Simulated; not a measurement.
# Hg4O8, PBE: a self-consistent calculation at fixed positions

Program: an electronic-structure code (development build), plane waves with its own PAW datasets. The cell is strained, with displaced atoms. It was generated, and needn't be a real material.

## Input

Lengths are in Å, energies in eV and positions fractional. Keys for the starting density, mixing and convergence are left out.

```yaml
crystal:
  lattice:
    - [6.113572, -0.010593, 0.040545]
    - [-0.010471, 6.003666, -0.032428]
    - [0.032009, -0.0259, 4.795115]
  atoms:
    - { symbol: Hg, position: [0.990348, 0.998448, 0.00949] }
    - { symbol: Hg, position: [0.49333, 0.98035, 0.493714] }
    - { symbol: Hg, position: [0.500158, 0.529775, 0.0041] }
    - { symbol: Hg, position: [0.003929, 0.516123, 0.496139] }
    - { symbol: O, position: [0.063254, 0.028572, 0.45373] }
    - { symbol: O, position: [0.43912, 0.927525, 0.912076] }
    - { symbol: O, position: [0.583768, 0.421625, 0.601573] }
    - { symbol: O, position: [0.920162, 0.56412, 0.108394] }
    - { symbol: O, position: [0.928889, 0.912867, 0.62896] }
    - { symbol: O, position: [0.555353, 0.031729, 0.084959] }
    - { symbol: O, position: [0.436889, 0.553387, 0.386888] }
    - { symbol: O, position: [0.07449, 0.439146, 0.904818] }
kpoints:
  mp_grid: { grid: [3, 3, 4], shift: [0.5, 0.5, 0.5] }
magnetization:
  spin_polarized: false
scf:
  occupations: { method: fermi_dirac }
  lower_state_search: "off"
hamiltonian:
  pseudopotentials: { kind: paw }
  xc: pbe
basis:
  ecutwfc: 420
```

## Result

- Free energy: -59770.5226 eV per cell, -4980.8769 eV per atom (its zero depends on the PAW datasets)
- Energy extrapolated to zero smearing: -59770.5083 eV per cell
- Valence electrons: 128
- k-points at the start of the run: 18
- Spin: not polarised

Electrons near each atom are the smooth valence density's integral over a sphere (radii in Å: Hg 1.40, O 0.95). The spheres may overlap, only waves up to 11 Å⁻¹ are summed, and the values aren't ionic charges.

| Atom | Electrons |
|---|---|
| Hg 1 | 18.70 |
| Hg 2 | 18.68 |
| Hg 3 | 18.86 |
| Hg 4 | 18.73 |
| O 5 | 5.77 |
| O 6 | 6.04 |
| O 7 | 5.50 |
| O 8 | 5.61 |
| O 9 | 5.86 |
| O 10 | 6.04 |
| O 11 | 5.63 |
| O 12 | 5.55 |

Long-wave Fourier components of the smooth valence density, as its integral over the cell times exp(-iG·r), in electrons:

| h k l | d, Å | Re | Im |
|---|---|---|---|
| 1 0 0 | 6.113 | -0.36 | 0.79 |
| 0 1 0 | 6.003 | 0.44 | 9.82 |
| 0 0 1 | 4.795 | 0.50 | -0.69 |
| 1 -1 0 | 4.290 | -0.30 | 2.12 |
| 1 1 0 | 4.276 | -0.63 | -1.98 |
| 1 0 1 | 3.797 | -1.62 | 3.36 |
| 0 1 -1 | 3.766 | -0.76 | -1.21 |
| 1 0 -1 | 3.749 | -1.21 | -0.17 |
| 0 1 1 | 3.727 | 1.45 | 1.77 |
| 1 -1 1 | 3.225 | 28.8 | 6.87 |
| 1 1 1 | 3.194 | 25.9 | -1.33 |
| 1 1 -1 | 3.189 | 27.3 | -2.90 |
| 1 -1 -1 | 3.171 | 27.6 | 4.99 |
| 2 0 0 | 3.057 | 72.7 | 1.91 |

This state isn't known to be the ground state.
